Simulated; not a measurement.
# Ga2Al6, r2SCANh: a self-consistent calculation at fixed positions

Program: an electronic-structure code (development build), plane waves with its own PAW datasets. The system is an isolated atom, molecule or cluster in a periodic box.

## Input

Lengths are in Å, energies in eV and positions fractional. Keys for the starting density, mixing and convergence are left out.

```yaml
crystal:
  lattice:
    - [14.283294, 0.0, 0.0]
    - [0.0, 14.283294, 0.0]
    - [0.0, 0.0, 14.283294]
  atoms:
    - { symbol: Ga, position: [0.549677059, 0.365122835, 0.598066633] }
    - { symbol: Al, position: [0.446593127, 0.365122835, 0.3834809] }
    - { symbol: Al, position: [0.5, 0.5, 0.5] }
    - { symbol: Ga, position: [0.549677059, 0.634877165, 0.598066633] }
    - { symbol: Al, position: [0.446593127, 0.634877165, 0.3834809] }
    - { symbol: Al, position: [0.303799268, 0.5, 0.44174045] }
    - { symbol: Al, position: [0.642793859, 0.365122835, 0.44174045] }
    - { symbol: Al, position: [0.642793859, 0.634877165, 0.44174045] }
kpoints:
  mp_grid: { grid: [1, 1, 1], shift: [0, 0, 0] }
magnetization:
  spin_polarized: false
scf:
  occupations: { method: fermi_dirac }
hamiltonian:
  pseudopotentials: { kind: paw }
  xc: r2scanh
basis:
  ecutwfc: 500
```

## Result

- Free energy: -10808.7952 eV per cell, -1351.0994 eV per atom (its zero depends on the PAW datasets)
- Valence electrons: 44
- k-points at the start of the run: 1
- Spin: not polarised

Electrons near each atom are the smooth valence density's integral over a sphere (radii in Å: Ga 1.40, Al 1.40). The spheres may overlap, only waves up to 11 Å⁻¹ are summed, and the values aren't ionic charges.

| Atom | Electrons |
|---|---|
| Ga 1 | 11.74 |
| Al 2 | 1.68 |
| Al 3 | 2.21 |
| Ga 4 | 11.74 |
| Al 5 | 1.68 |
| Al 6 | 1.62 |
| Al 7 | 1.69 |
| Al 8 | 1.69 |

Long-wave Fourier components of the smooth valence density, as its integral over the cell times exp(-iG·r), in electrons:

| h k l | d, Å | Re | Im |
|---|---|---|---|
| 0 0 1 | 14.283 | -35.4 | 8.02 |
| 0 1 0 | 14.283 | -29.8 | 0.00 |
| 1 0 0 | 14.283 | -36.6 | 7.73 |
| 0 1 1 | 10.100 | 24.2 | -5.14 |
| 0 1 -1 | 10.100 | 24.2 | 5.14 |
| 1 0 1 | 10.100 | 24.3 | -15.6 |
| 1 0 -1 | 10.100 | 34.3 | 2.55 |
| 1 1 0 | 10.100 | 24.5 | -4.15 |
| 1 -1 0 | 10.100 | 24.5 | -4.15 |
| 1 1 1 | 8.246 | -16.3 | 9.43 |
| 1 1 -1 | 8.246 | -23.3 | -2.50 |
| 1 -1 1 | 8.246 | -16.3 | 9.43 |
| 1 -1 -1 | 8.246 | -23.3 | -2.50 |
| 0 0 2 | 7.142 | 15.5 | -13.9 |

This state isn't known to be the ground state.
